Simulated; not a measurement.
# Lu2Sr2Cu2S6, a composed functional: a self-consistent calculation at fixed positions

Program: an electronic-structure code (development build), plane waves with its own PAW datasets. The cell is strained, with displaced atoms. It was generated, and needn't be a real material.

## Input

Lengths are in Å, energies in eV and positions fractional. Keys for the starting density, mixing and convergence are left out.

```yaml
crystal:
  lattice:
    - [3.778803, -0.005114, -0.002197]
    - [1.897868, -6.267809, 0.013727]
    - [0.005629, 0.022944, -9.684634]
  atoms:
    - { symbol: Lu, position: [0.007322, 0.016301, 0.009837] }
    - { symbol: Lu, position: [0.97115, 0.022555, 0.504645] }
    - { symbol: Sr, position: [0.764774, 0.50519, 0.757804] }
    - { symbol: Sr, position: [0.266141, 0.513793, 0.238972] }
    - { symbol: Cu, position: [0.471434, 0.064274, 0.729349] }
    - { symbol: Cu, position: [0.547603, 0.926266, 0.243693] }
    - { symbol: S, position: [0.398038, 0.291249, 0.927053] }
    - { symbol: S, position: [0.618289, 0.721684, 0.436656] }
    - { symbol: S, position: [0.627551, 0.727131, 0.054251] }
    - { symbol: S, position: [0.332941, 0.275738, 0.554184] }
    - { symbol: S, position: [0.105102, 0.845738, 0.731413] }
    - { symbol: S, position: [0.90139, 0.141351, 0.228941] }
kpoints:
  mp_grid: { grid: [5, 3, 2], shift: [0.5, 0.5, 0.5] }
magnetization:
  spin_polarized: false
scf:
  occupations: { method: fermi_dirac }
  lower_state_search: "off"
hamiltonian:
  pseudopotentials: { kind: paw }
  xc: { exchange: r2scan, correlation: pbe }
basis:
  ecutwfc: 500
```

## Result

- Free energy: -55311.2308 eV per cell, -4609.2692 eV per atom (its zero depends on the PAW datasets)
- Energy extrapolated to zero smearing: -55311.2308 eV per cell
- Valence electrons: 144
- k-points at the start of the run: 15
- Spin: not polarised

Electrons near each atom are the smooth valence density's integral over a sphere (radii in Å: Lu 1.40, Sr 1.40, Cu 1.40, S 1.32). The spheres may overlap, only waves up to 11 Å⁻¹ are summed, and the values aren't ionic charges.

| Atom | Electrons |
|---|---|
| Lu 1 | 23.13 |
| Lu 2 | 23.07 |
| Sr 3 | 8.09 |
| Sr 4 | 8.08 |
| Cu 5 | 19.02 |
| Cu 6 | 19.08 |
| S 7 | 5.55 |
| S 8 | 5.50 |
| S 9 | 5.60 |
| S 10 | 5.67 |
| S 11 | 5.64 |
| S 12 | 5.77 |

Long-wave Fourier components of the smooth valence density, as its integral over the cell times exp(-iG·r), in electrons:

| h k l | d, Å | Re | Im |
|---|---|---|---|
| 0 0 1 | 9.684 | -0.70 | -0.57 |
| 0 1 0 | 6.265 | 63.0 | -3.14 |
| 0 1 -1 | 5.272 | -16.6 | 2.48 |
| 0 1 1 | 5.249 | 11.8 | 0.55 |
| 0 0 2 | 4.842 | -1.00 | -10.9 |
| 0 1 -2 | 3.840 | 16.6 | 3.60 |
| 0 1 2 | 3.823 | 14.1 | -16.1 |
| 1 1 0 | 3.621 | 5.85 | -1.31 |
| 1 0 0 | 3.615 | 3.00 | 4.00 |
| 1 1 -1 | 3.392 | 3.77 | -1.20 |
| 1 1 1 | 3.391 | 0.78 | -5.25 |
| 1 0 1 | 3.390 | 4.85 | -2.09 |
| 1 0 -1 | 3.384 | -3.00 | -2.16 |
| 0 0 3 | 3.228 | 1.19 | -0.69 |

This state isn't known to be the ground state.
